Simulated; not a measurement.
# S8Cu4Cd2Ge2, r2SCAN: a self-consistent calculation at fixed positions

Program: an electronic-structure code (development build), plane waves with its own PAW datasets. The cell is strained, with displaced atoms. It was generated, and needn't be a real material.

## Input

Lengths are in Å, energies in eV and positions fractional. Keys for the starting density, mixing and convergence are left out.

```yaml
crystal:
  lattice:
    - [7.701829, 0.037378, -0.000384]
    - [0.031853, 6.318808, -0.010027]
    - [-0.000315, -0.009635, 6.335533]
  atoms:
    - { symbol: S, position: [0.244129, 0.370249, 0.34721] }
    - { symbol: S, position: [0.279113, 0.642436, 0.854265] }
    - { symbol: S, position: [0.773484, 0.380231, 0.373118] }
    - { symbol: S, position: [0.749204, 0.663772, 0.835043] }
    - { symbol: S, position: [0.999191, 0.197275, 0.813064] }
    - { symbol: S, position: [0.505441, 0.782806, 0.295703] }
    - { symbol: Cu, position: [0.272819, 0.308446, 0.019831] }
    - { symbol: Cu, position: [0.225005, 0.63537, 0.485647] }
    - { symbol: Cu, position: [0.748729, 0.317001, 0.991179] }
    - { symbol: Cu, position: [0.738075, 0.6781, 0.523456] }
    - { symbol: S, position: [0.001997, 0.838085, 0.435928] }
    - { symbol: S, position: [0.488714, 0.162459, 0.888366] }
    - { symbol: Cd, position: [0.987364, 0.81373, 0.990632] }
    - { symbol: Cd, position: [0.49361, 0.169183, 0.490559] }
    - { symbol: Ge, position: [0.991678, 0.196345, 0.485261] }
    - { symbol: Ge, position: [0.502471, 0.809313, 0.018224] }
kpoints:
  mp_grid: { grid: [3, 3, 3], shift: [0.0, 0.5, 0.0] }
magnetization:
  spin_polarized: false
scf:
  occupations: { method: fermi_dirac }
  lower_state_search: "off"
hamiltonian:
  pseudopotentials: { kind: paw }
  xc: r2scan
basis:
  ecutwfc: 500
```

## Result

- Free energy: -58916.3573 eV per cell, -3682.2723 eV per atom (its zero depends on the PAW datasets)
- Energy extrapolated to zero smearing: -58916.3567 eV per cell
- Valence electrons: 192
- k-points at the start of the run: 14
- Spin: not polarised

Electrons near each atom are the smooth valence density's integral over a sphere (radii in Å: S 1.32, Cu 1.40, Cd 1.40, Ge 1.40). The spheres may overlap, only waves up to 11 Å⁻¹ are summed, and the values aren't ionic charges.

| Atom | Electrons |
|---|---|
| S 1 | 5.96 |
| S 2 | 5.44 |
| S 3 | 5.60 |
| S 4 | 5.78 |
| S 5 | 5.57 |
| S 6 | 6.05 |
| Cu 7 | 19.03 |
| Cu 8 | 19.24 |
| Cu 9 | 18.57 |
| Cu 10 | 19.26 |
| S 11 | 5.49 |
| S 12 | 5.58 |
| Cd 13 | 18.73 |
| Cd 14 | 18.68 |
| Ge 15 | 13.44 |
| Ge 16 | 13.88 |

Long-wave Fourier components of the smooth valence density, as the integral over the cell of the density times exp(-iG·r), in electrons:

| h k l | d, Å | Re | Im |
|---|---|---|---|
| 1 0 0 | 7.702 | -1.28 | 1.75 |
| 0 0 1 | 6.335 | -0.82 | -1.01 |
| 0 1 0 | 6.319 | -13.5 | -1.51 |
| 1 1 0 | 4.909 | -7.00 | 12.6 |
| 1 0 -1 | 4.893 | 8.32 | -3.92 |
| 1 0 1 | 4.893 | -6.97 | 5.30 |
| 1 -1 0 | 4.861 | 3.38 | -5.87 |
| 0 1 -1 | 4.481 | 7.74 | -9.36 |
| 0 1 1 | 4.467 | 2.61 | -7.42 |
| 1 1 -1 | 3.885 | 6.09 | -2.54 |
| 1 1 1 | 3.876 | 7.44 | -0.64 |
| 1 -1 1 | 3.861 | 10.8 | -2.10 |
| 1 -1 -1 | 3.852 | -0.41 | -6.73 |
| 2 0 0 | 3.851 | -10.1 | 3.72 |

This state isn't known to be the ground state.
